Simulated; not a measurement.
# SOCH2, a composed functional: a self-consistent calculation at fixed positions

Program: an electronic-structure code (development build), plane waves with its own PAW datasets. The system is an isolated atom, molecule or cluster in a periodic box.

## Input

Lengths are in Å, energies in eV and positions fractional. Keys for the starting density, mixing and convergence are left out.

```yaml
crystal:
  lattice:
    - [12.361181, 0.0, 0.0]
    - [0.0, 12.163919, 0.0]
    - [0.0, 0.0, 10.495451]
  atoms:
    - { symbol: S, position: [0.455414339, 0.60394065, 0.432253289] }
    - { symbol: O, position: [0.545125357, 0.495427389, 0.431696125] }
    - { symbol: C, position: [0.568591874, 0.472403552, 0.56251374], spin: 2.0 }
    - { symbol: H, position: [0.38006241, 0.569592911, 0.514289738] }
    - { symbol: H, position: [0.61993759, 0.39605935, 0.568303875] }
kpoints:
  mp_grid: { grid: [1, 1, 1], shift: [0.0, 0.0, 0.0] }
magnetization:
  spin_polarized: true
scf:
  occupations: { method: fermi_dirac }
hamiltonian:
  pseudopotentials: { kind: paw }
  xc: { exchange: rpbe, correlation: pbe }
basis:
  ecutwfc: 420
```

## Result

- Free energy: -1754.0911 eV per cell, -350.8182 eV per atom (its zero depends on the PAW datasets)
- Energy extrapolated to zero smearing: -1754.0910 eV per cell
- Valence electrons: 18
- k-points at the start of the run: 1
- Spin: collinear, with every site's spin moment under 0.01 μB

Electrons near each atom are the smooth valence density's integral over a sphere (radii in Å: S 1.32, O 0.95, C 1.06, H 0.66). The spheres may overlap, only waves up to 11 Å⁻¹ are summed, and the values aren't ionic charges.

| Atom | Electrons |
|---|---|
| S 1 | 5.71 |
| O 2 | 5.75 |
| C 3 | 3.92 |
| H 4 | 0.78 |
| H 5 | 0.85 |

Long-wave Fourier components of the smooth valence density, as its integral over the cell times exp(-iG·r), in electrons:

| h k l | d, Å | Re | Im |
|---|---|---|---|
| 1 0 0 | 12.361 | -16.1 | 1.72 |
| 0 1 0 | 12.164 | -15.8 | 2.49 |
| 0 0 1 | 10.495 | -15.6 | -2.78 |
| 1 1 0 | 8.670 | 16.0 | -4.24 |
| 1 -1 0 | 8.670 | 12.4 | 0.43 |
| 1 0 1 | 8.001 | 13.2 | 1.19 |
| 1 0 -1 | 8.001 | 14.7 | -4.25 |
| 0 1 1 | 7.946 | 15.4 | 0.24 |
| 0 1 -1 | 7.946 | 12.1 | -4.42 |
| 1 1 1 | 6.684 | -14.8 | 1.23 |
| 1 1 -1 | 6.684 | -13.0 | 6.07 |
| 1 -1 1 | 6.684 | -8.73 | -2.44 |
| 1 -1 -1 | 6.684 | -12.7 | 1.85 |
| 2 0 0 | 6.181 | 11.3 | -3.06 |

This state isn't known to be the ground state.
